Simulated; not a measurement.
# K2GaSb5, PBE: a self-consistent calculation at fixed positions

Program: an electronic-structure code (development build), plane waves with its own PAW datasets. The cell is a known structure type with other elements put in, at an estimated volume. It was generated, and needn't be a real material.

## Input

Lengths are in Å, energies in eV and positions fractional. Keys for the starting density, mixing and convergence are left out.

```yaml
crystal:
  lattice:
    - [6.964685, 0.0, 0.0]
    - [0.0, 6.964685, 0.0]
    - [0.0, 0.0, 4.318922]
  atoms:
    - { symbol: K, position: [0.0, 0.5, 0.5] }
    - { symbol: K, position: [0.5, 0.0, 0.5] }
    - { symbol: Ga, position: [0.0, 0.0, 0.0] }
    - { symbol: Sb, position: [0.0, 0.0, 0.5] }
    - { symbol: Sb, position: [0.219, 0.219, 0.0] }
    - { symbol: Sb, position: [0.781, 0.219, 0.0] }
    - { symbol: Sb, position: [0.781, 0.781, 0.0] }
    - { symbol: Sb, position: [0.219, 0.781, 0.0] }
kpoints:
  mp_grid: { grid: [3, 3, 4], shift: [0.0, 0.0, 0.0] }
magnetization:
  spin_polarized: false
scf:
  occupations: { method: methfessel_paxton, width: 0.0859 }
  lower_state_search: "off"
hamiltonian:
  pseudopotentials: { kind: paw }
  xc: pbe
basis:
  ecutwfc: 420
```

## Result

- Free energy: -39266.2191 eV per cell, -4908.2774 eV per atom (its zero depends on the PAW datasets)
- Energy extrapolated to zero smearing: -39266.2184 eV per cell
- Valence electrons: 106
- k-points at the start of the run: 9
- Spin: not polarised

Electrons near each atom are the smooth valence density's integral over a sphere (radii in Å: K 1.40, Ga 1.40, Sb 1.40). The spheres may overlap, only waves up to 11 Å⁻¹ are summed, and the values aren't ionic charges.

| Atom | Electrons |
|---|---|
| K 1 | 7.97 |
| K 2 | 7.97 |
| Ga 3 | 14.82 |
| Sb 4 | 13.84 |
| Sb 5 | 13.44 |
| Sb 6 | 13.44 |
| Sb 7 | 13.44 |
| Sb 8 | 13.44 |

Long-wave Fourier components of the smooth valence density, as its integral over the cell times exp(-iG·r), in electrons:

| h k l | d, Å | Re | Im |
|---|---|---|---|
| 0 1 0 | 6.965 | 35.7 | 0.00 |
| 1 0 0 | 6.965 | 35.7 | 0.00 |
| 1 1 0 | 4.925 | 10.9 | 0.00 |
| 1 -1 0 | 4.925 | 10.9 | 0.00 |
| 0 0 1 | 4.319 | 31.4 | 0.00 |
| 0 1 1 | 3.671 | 7.72 | 0.00 |
| 0 1 -1 | 3.671 | 7.72 | 0.00 |
| 1 0 1 | 3.671 | 7.72 | 0.00 |
| 1 0 -1 | 3.671 | 7.72 | 0.00 |
| 0 2 0 | 3.482 | -5.75 | 0.00 |
| 2 0 0 | 3.482 | -5.75 | 0.00 |
| 1 1 1 | 3.247 | 12.1 | 0.00 |
| 1 1 -1 | 3.247 | 12.1 | 0.00 |
| 1 -1 1 | 3.247 | 12.1 | 0.00 |

This state isn't known to be the ground state.
